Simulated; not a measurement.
# ScAgCs2Cl6, PBE: a self-consistent calculation at fixed positions

Program: an electronic-structure code (development build), plane waves with its own PAW datasets. The cell is a known structure type with other elements put in, then strained and with its atoms displaced. It was generated, and needn't be a real material.

## Input

Lengths are in Å, energies in eV and positions fractional. Keys for the starting density, mixing and convergence are left out.

```yaml
crystal:
  lattice:
    - [0.094211, 5.21726, 5.410284]
    - [5.200513, 0.202847, 5.301647]
    - [5.292429, 5.20054, 0.110931]
  atoms:
    - { symbol: Sc, position: [0.008442, 0.995348, 0.006676] }
    - { symbol: Ag, position: [0.504892, 0.495358, 0.497416] }
    - { symbol: Cs, position: [0.757365, 0.752566, 0.745355] }
    - { symbol: Cs, position: [0.2531, 0.24951, 0.24007] }
    - { symbol: Cl, position: [0.764837, 0.746834, 0.229157] }
    - { symbol: Cl, position: [0.239693, 0.258628, 0.748127] }
    - { symbol: Cl, position: [0.246993, 0.762492, 0.731894] }
    - { symbol: Cl, position: [0.755142, 0.255821, 0.236127] }
    - { symbol: Cl, position: [0.76318, 0.244507, 0.753402] }
    - { symbol: Cl, position: [0.231528, 0.760283, 0.245416] }
kpoints:
  mp_grid: { grid: [3, 3, 3], shift: [0.0, 0.0, 0.0] }
magnetization:
  spin_polarized: false
scf:
  occupations: { method: fermi_dirac }
  lower_state_search: "off"
hamiltonian:
  pseudopotentials: { kind: paw }
  xc: pbe
basis:
  ecutwfc: 420
```

## Result

- Free energy: -27562.5114 eV per cell, -2756.2511 eV per atom (its zero depends on the PAW datasets)
- Energy extrapolated to zero smearing: -27562.5114 eV per cell
- Valence electrons: 90
- k-points at the start of the run: 14
- Spin: not polarised

Electrons near each atom are the smooth valence density's integral over a sphere (radii in Å: Sc 1.40, Ag 1.40, Cs 1.40, Cl 1.28). The spheres may overlap, only waves up to 11 Å⁻¹ are summed, and the values aren't ionic charges.

| Atom | Electrons |
|---|---|
| Sc 1 | 9.47 |
| Ag 2 | 17.94 |
| Cs 3 | 6.69 |
| Cs 4 | 6.69 |
| Cl 5 | 6.23 |
| Cl 6 | 6.23 |
| Cl 7 | 6.23 |
| Cl 8 | 6.25 |
| Cl 9 | 6.24 |
| Cl 10 | 6.27 |

Long-wave Fourier components of the smooth valence density, as its integral over the cell times exp(-iG·r), in electrons:

| h k l | d, Å | Re | Im |
|---|---|---|---|
| 1 1 1 | 6.163 | -7.90 | -0.79 |
| 1 0 0 | 6.013 | -5.19 | 0.07 |
| 0 0 1 | 5.991 | -6.74 | -0.54 |
| 0 1 0 | 5.847 | -7.27 | -0.27 |
| 1 1 0 | 5.297 | 24.3 | -0.11 |
| 0 1 1 | 5.197 | 24.2 | 0.15 |
| 1 0 1 | 5.102 | 24.2 | 0.26 |
| 2 1 1 | 3.755 | 21.3 | -1.50 |
| 1 0 -1 | 3.711 | 21.1 | 0.44 |
| 1 2 1 | 3.708 | 20.9 | 0.25 |
| 1 1 2 | 3.708 | 21.0 | -0.23 |
| 0 1 -1 | 3.599 | 20.5 | -0.16 |
| 1 -1 0 | 3.577 | 20.5 | -2.34 |
| 2 2 1 | 3.226 | -5.70 | -0.78 |

This state isn't known to be the ground state.
